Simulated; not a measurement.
# Cu2ZnSnS4, RPBE with spin-orbit coupling: a self-consistent calculation at fixed positions

Program: an electronic-structure code (development build), plane waves with its own PAW datasets. The cell is strained, with displaced atoms. It was generated, and needn't be a real material.

## Input

Lengths are in Å, energies in eV and positions fractional. Keys for the starting density, mixing and convergence are left out.

```yaml
crystal:
  lattice:
    - [-0.011129, 5.349529, 0.055199]
    - [5.34797, -0.011129, 0.029041]
    - [2.639429, 2.614097, -5.372997]
  atoms:
    - { symbol: Cu, position: [0.980919, 0.985609, 0.033028], spin: 1, spin_axis: [0.40407, 0.40019, -0.82254] }
    - { symbol: Cu, position: [0.732494, 0.205993, 0.527437], spin: 1, spin_axis: [0.40407, 0.40019, -0.82254] }
    - { symbol: Zn, position: [0.238562, 0.735443, 0.524893] }
    - { symbol: Sn, position: [0.497039, 0.478566, 0.009198] }
    - { symbol: S, position: [0.421797, 0.865694, 0.729624] }
    - { symbol: S, position: [0.108214, 0.112106, 0.243752] }
    - { symbol: S, position: [0.896636, 0.371451, 0.757961] }
    - { symbol: S, position: [0.652999, 0.658821, 0.23377] }
kpoints:
  mp_grid: { grid: [4, 4, 4], shift: [0.5, 0.5, 0.0] }
magnetization:
  noncollinear: true
  spin_orbit: true
scf:
  occupations: { method: fermi_dirac }
hamiltonian:
  pseudopotentials: { kind: paw_fr }
  xc: rpbe
basis:
  ecutwfc: 420
```

## Result

- Free energy: -26245.2604 eV per cell, -3280.6576 eV per atom (its zero depends on the PAW datasets)
- Energy extrapolated to zero smearing: -26245.2600 eV per cell
- Valence electrons: 88
- k-points at the start of the run: 64
- Spin: spinor wavefunctions, with every site's spin moment under 0.01 μB

Electrons near each atom are the smooth valence density's integral over a sphere (radii in Å: Cu 1.40, Zn 1.40, Sn 1.40, S 1.32). The spheres may overlap, only waves up to 11 Å⁻¹ are summed, and the values aren't ionic charges.

| Atom | Electrons |
|---|---|
| Cu 1 | 19.11 |
| Cu 2 | 18.80 |
| Zn 3 | 11.53 |
| Sn 4 | 12.53 |
| S 5 | 5.72 |
| S 6 | 5.63 |
| S 7 | 5.56 |
| S 8 | 5.60 |

Long-wave Fourier components of the smooth valence density, as its integral over the cell times exp(-iG·r), in electrons:

| h k l | d, Å | Re | Im |
|---|---|---|---|
| 0 0 1 | 5.414 | 1.19 | 0.36 |
| 1 0 0 | 4.835 | 5.33 | 9.98 |
| 0 1 0 | 4.816 | 10.6 | -5.09 |
| 0 1 1 | 4.774 | 3.70 | 2.49 |
| 1 0 1 | 4.757 | 6.62 | -8.42 |
| 1 -1 0 | 3.790 | 0.54 | 4.23 |
| 1 1 1 | 3.774 | 0.61 | -3.27 |
| 1 1 0 | 3.128 | 43.4 | 0.31 |
| 1 -1 -1 | 3.115 | 47.8 | 15.2 |
| 1 -1 1 | 3.095 | 44.4 | -21.5 |
| 1 1 2 | 3.064 | 46.0 | 7.47 |
| 1 0 -1 | 3.021 | 8.16 | -0.59 |
| 0 1 -1 | 3.007 | 0.94 | 8.22 |
| 0 1 2 | 2.977 | 7.13 | -12.1 |

This state isn't known to be the ground state.
